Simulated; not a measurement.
# Se3SHgIn2, r2SCAN: a self-consistent calculation at fixed positions

Program: an electronic-structure code (development build), plane waves with its own PAW datasets. The cell is a crystal's, with a point defect. It was generated, and needn't be a real material.

## Input

Lengths are in Å, energies in eV and positions fractional. Keys for the starting density, mixing and convergence are left out.

```yaml
crystal:
  lattice:
    - [0.047328, 5.789356, 0.016889]
    - [5.87437, 0.047328, 0.011345]
    - [2.949236, 2.901055, -6.004419]
  atoms:
    - { symbol: Se, position: [0.35179, 0.399904, 0.700918] }
    - { symbol: Se, position: [0.540699, 0.0544, 0.305] }
    - { symbol: S, position: [0.922242, 0.826678, 0.730075] }
    - { symbol: Se, position: [0.170542, 0.622691, 0.242136] }
    - { symbol: Hg, position: [0.001335, 0.998525, 0.009511] }
    - { symbol: In, position: [0.731751, 0.293369, 0.488829] }
    - { symbol: In, position: [0.532139, 0.495714, 0.994304] }
kpoints:
  mp_grid: { grid: [4, 4, 3], shift: [0.5, 0.0, 0.5] }
magnetization:
  spin_polarized: false
scf:
  occupations: { method: methfessel_paxton, width: 0.0316 }
  lower_state_search: "off"
hamiltonian:
  pseudopotentials: { kind: paw }
  xc: r2scan
basis:
  ecutwfc: 500
```

## Result

- Free energy: -42394.4401 eV per cell, -6056.3486 eV per atom (its zero depends on the PAW datasets)
- Energy extrapolated to zero smearing: -42394.4401 eV per cell
- Valence electrons: 100
- k-points at the start of the run: 24
- Spin: not polarised

Electrons near each atom are the smooth valence density's integral over a sphere (radii in Å: Se 1.40, S 1.32, Hg 1.40, In 1.40). The spheres may overlap, only waves up to 11 Å⁻¹ are summed, and the values aren't ionic charges.

| Atom | Electrons |
|---|---|
| Se 1 | 15.06 |
| Se 2 | 14.90 |
| S 3 | 5.16 |
| Se 4 | 15.06 |
| Hg 5 | 18.53 |
| In 6 | 11.37 |
| In 7 | 11.41 |

Long-wave Fourier components of the smooth valence density, as its integral over the cell times exp(-iG·r), in electrons:

| h k l | d, Å | Re | Im |
|---|---|---|---|
| 0 0 1 | 6.018 | 8.35 | -10.7 |
| 0 1 0 | 5.287 | -2.33 | -9.18 |
| 0 1 1 | 5.271 | 15.7 | 1.77 |
| 1 0 0 | 5.229 | -5.56 | -5.40 |
| 1 0 1 | 5.205 | 14.9 | -6.16 |
| 1 1 1 | 4.157 | 22.0 | -1.01 |
| 1 -1 0 | 4.090 | 6.14 | -1.59 |
| 1 1 0 | 3.431 | 23.7 | 30.5 |
| 1 1 2 | 3.409 | 39.0 | -38.2 |
| 1 -1 -1 | 3.385 | 28.1 | -34.8 |
| 1 -1 1 | 3.381 | 29.8 | 36.1 |
| 0 1 -1 | 3.319 | -1.45 | 21.5 |
| 0 1 2 | 3.307 | 10.3 | 0.50 |
| 1 0 -1 | 3.307 | 11.8 | -5.31 |

This state isn't known to be the ground state.
